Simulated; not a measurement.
# Ba2CaMoO6, a composed functional: a self-consistent calculation at fixed positions

Program: an electronic-structure code (development build), plane waves with its own PAW datasets. The cell is strained, with displaced atoms. It was generated, and needn't be a real material.

## Input

Lengths are in Å, energies in eV and positions fractional. Keys for the starting density, mixing and convergence are left out.

```yaml
crystal:
  lattice:
    - [0.058717, 4.367416, 4.47758]
    - [4.093414, 0.182276, 4.354021]
    - [4.312466, 4.462909, -0.036776]
  atoms:
    - { symbol: Ba, position: [0.239385, 0.286853, 0.243594] }
    - { symbol: Ba, position: [0.732025, 0.754715, 0.725375] }
    - { symbol: Ca, position: [0.979171, 0.029638, 0.016804] }
    - { symbol: Mo, position: [0.531466, 0.504284, 0.465185] }
    - { symbol: O, position: [0.733105, 0.29136, 0.259061] }
    - { symbol: O, position: [0.275694, 0.7333, 0.246849] }
    - { symbol: O, position: [0.293716, 0.73972, 0.709463] }
    - { symbol: O, position: [0.717142, 0.254714, 0.742855] }
    - { symbol: O, position: [0.245165, 0.312419, 0.735721] }
    - { symbol: O, position: [0.717663, 0.714284, 0.259913] }
kpoints:
  mp_grid: { grid: [4, 4, 4], shift: [0.0, 0.5, 0.5] }
magnetization:
  spin_polarized: false
scf:
  occupations: { method: fermi_dirac, width: 0.1031 }
  lower_state_search: "off"
hamiltonian:
  pseudopotentials: { kind: paw }
  xc: { exchange: { rpbe: 0.73, b88: 0.27 }, correlation: vwn5 }
basis:
  ecutwfc: 420
```

## Result

- Free energy: -22383.3789 eV per cell, -2238.3379 eV per atom (its zero depends on the PAW datasets)
- Energy extrapolated to zero smearing: -22383.3787 eV per cell
- Valence electrons: 80
- k-points at the start of the run: 32
- Spin: not polarised

Electrons near each atom are the smooth valence density's integral over a sphere (radii in Å: Ba 1.40, Ca 1.40, Mo 1.40, O 0.95). The spheres may overlap, only waves up to 11 Å⁻¹ are summed, and the values aren't ionic charges.

| Atom | Electrons |
|---|---|
| Ba 1 | 7.35 |
| Ba 2 | 7.36 |
| Ca 3 | 8.70 |
| Mo 4 | 13.82 |
| O 5 | 5.89 |
| O 6 | 5.69 |
| O 7 | 5.68 |
| O 8 | 5.68 |
| O 9 | 5.65 |
| O 10 | 5.83 |

Long-wave Fourier components of the smooth valence density, as its integral over the cell times exp(-iG·r), in electrons:

| h k l | d, Å | Re | Im |
|---|---|---|---|
| 0 0 1 | 5.112 | -6.25 | -3.12 |
| 1 1 1 | 5.051 | -7.10 | -1.27 |
| 1 0 0 | 4.951 | -8.15 | 2.78 |
| 0 1 0 | 4.767 | -10.1 | -0.53 |
| 1 1 0 | 4.431 | 17.1 | -3.83 |
| 1 0 1 | 4.316 | 16.9 | -0.73 |
| 0 1 1 | 4.165 | 16.4 | 0.16 |
| 2 1 1 | 3.126 | 12.4 | -4.73 |
| 1 1 2 | 3.101 | 11.0 | 0.43 |
| 1 0 -1 | 3.094 | 11.4 | -1.25 |
| 0 1 -1 | 3.059 | 11.4 | -4.99 |
| 1 2 1 | 2.978 | 12.3 | 0.41 |
| 1 -1 0 | 2.903 | 10.1 | 3.70 |
| 1 1 -1 | 2.680 | 2.03 | 3.83 |

This state isn't known to be the ground state.
